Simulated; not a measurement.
# Ru2Al2S3, PBE +U with spin-orbit coupling: a self-consistent calculation at fixed positions

Program: an electronic-structure code (development build), plane waves with its own PAW datasets. The cell is a crystal's, with a point defect. It was generated, and needn't be a real material.

## Input

Lengths are in Å, energies in eV and positions fractional. Keys for the starting density, mixing and convergence are left out.

```yaml
crystal:
  lattice:
    - [0.010519, 5.381217, 0.057946]
    - [5.42777, 0.010519, -0.080303]
    - [2.797768, 2.639134, -5.283882]
  atoms:
    - { symbol: Ru, position: [0.00179, 0.97416, 0.044624], spin: 2, spin_axis: [0.42809, 0.40382, -0.8085] }
    - { symbol: Ru, position: [0.731044, 0.257039, 0.489687], spin: 2, spin_axis: [0.42809, 0.40382, -0.8085] }
    - { symbol: Al, position: [0.468591, 0.51614, 0.040597] }
    - { symbol: Al, position: [0.234929, 0.737871, 0.499014] }
    - { symbol: S, position: [0.383702, 0.378215, 0.748634] }
    - { symbol: S, position: [0.862053, 0.86492, 0.736038] }
    - { symbol: S, position: [0.140652, 0.613049, 0.239269] }
kpoints:
  mp_grid: { grid: [4, 4, 4], shift: [0.5, 0.5, 0.0] }
magnetization:
  noncollinear: true
  spin_orbit: true
scf:
  occupations: { method: fermi_dirac }
hamiltonian:
  pseudopotentials: { kind: paw_fr }
  xc: pbe
  hubbard:
    projectors: all-electron-ortho-atomic
    sites: [{ species: Ru, l: d, u_eff: 1.94 }]
total_charge: -1
basis:
  ecutwfc: 420
```

## Result

- Free energy: -15528.7779 eV per cell, -2218.3968 eV per atom (its zero depends on the PAW datasets)
- Energy extrapolated to zero smearing: -15528.7322 eV per cell
- Valence electrons: 57
- k-points at the start of the run: 64
- Spin: spinor wavefunctions
- Total spin moment of the cell: about (-0.1, -0.5, 0.4) μB

Electrons near each atom are the smooth valence density's integral over a sphere (radii in Å: Ru 1.40, Al 1.40, S 1.32). The spheres may overlap, only waves up to 11 Å⁻¹ are summed, and the values aren't ionic charges. The spin moments are the program's own, under a smooth weight round each atom that overlaps its neighbours', so an atom can show some of a neighbour's spin and they needn't add up to the total.

| Atom | Electrons | Spin moment (x, y, z), μB |
|---|---|---|
| Ru 1 | 15.17 | 0.37, 0.58, -0.49 |
| Ru 2 | 15.13 | -0.42, -0.93, 0.76 |
| Al 3 | 2.53 | 0.00, 0.00, 0.00 |
| Al 4 | 2.20 | -0.01, -0.02, 0.02 |
| S 5 | 5.59 | -0.01, -0.03, 0.02 |
| S 6 | 5.55 | -0.01, -0.03, 0.02 |
| S 7 | 6.04 | 0.00, -0.01, 0.01 |

Eigenvalues of the Hubbard occupation matrices (spin and orbital together):

- Ru 1 4d: 0.20 0.34 0.74 0.82 0.83 0.92 0.92 0.93 0.94 0.94
- Ru 2 4d: 0.32 0.34 0.41 0.83 0.88 0.91 0.92 0.94 0.95 0.95

Long-wave Fourier components of the smooth valence density, as its integral over the cell times exp(-iG·r), in electrons:

| h k l | d, Å | Re | Im |
|---|---|---|---|
| 0 0 1 | 5.270 | -0.66 | -0.52 |
| 0 1 1 | 4.884 | 13.5 | 13.5 |
| 1 0 0 | 4.835 | 12.4 | 8.00 |
| 0 1 0 | 4.767 | 7.12 | -6.13 |
| 1 0 1 | 4.751 | 9.44 | -18.5 |
| 1 1 1 | 3.829 | -3.40 | -3.88 |
| 1 -1 0 | 3.812 | 3.64 | -3.10 |
| 1 -1 -1 | 3.143 | 20.0 | -6.19 |
| 1 1 2 | 3.106 | 20.9 | -10.4 |
| 1 1 0 | 3.089 | 20.6 | 10.6 |
| 1 -1 1 | 3.037 | 19.3 | 5.90 |
| 0 1 2 | 2.990 | 12.0 | -14.4 |
| 1 0 -1 | 2.971 | 11.6 | -5.38 |
| 1 0 2 | 2.913 | 4.11 | 4.97 |

This state isn't known to be the ground state.
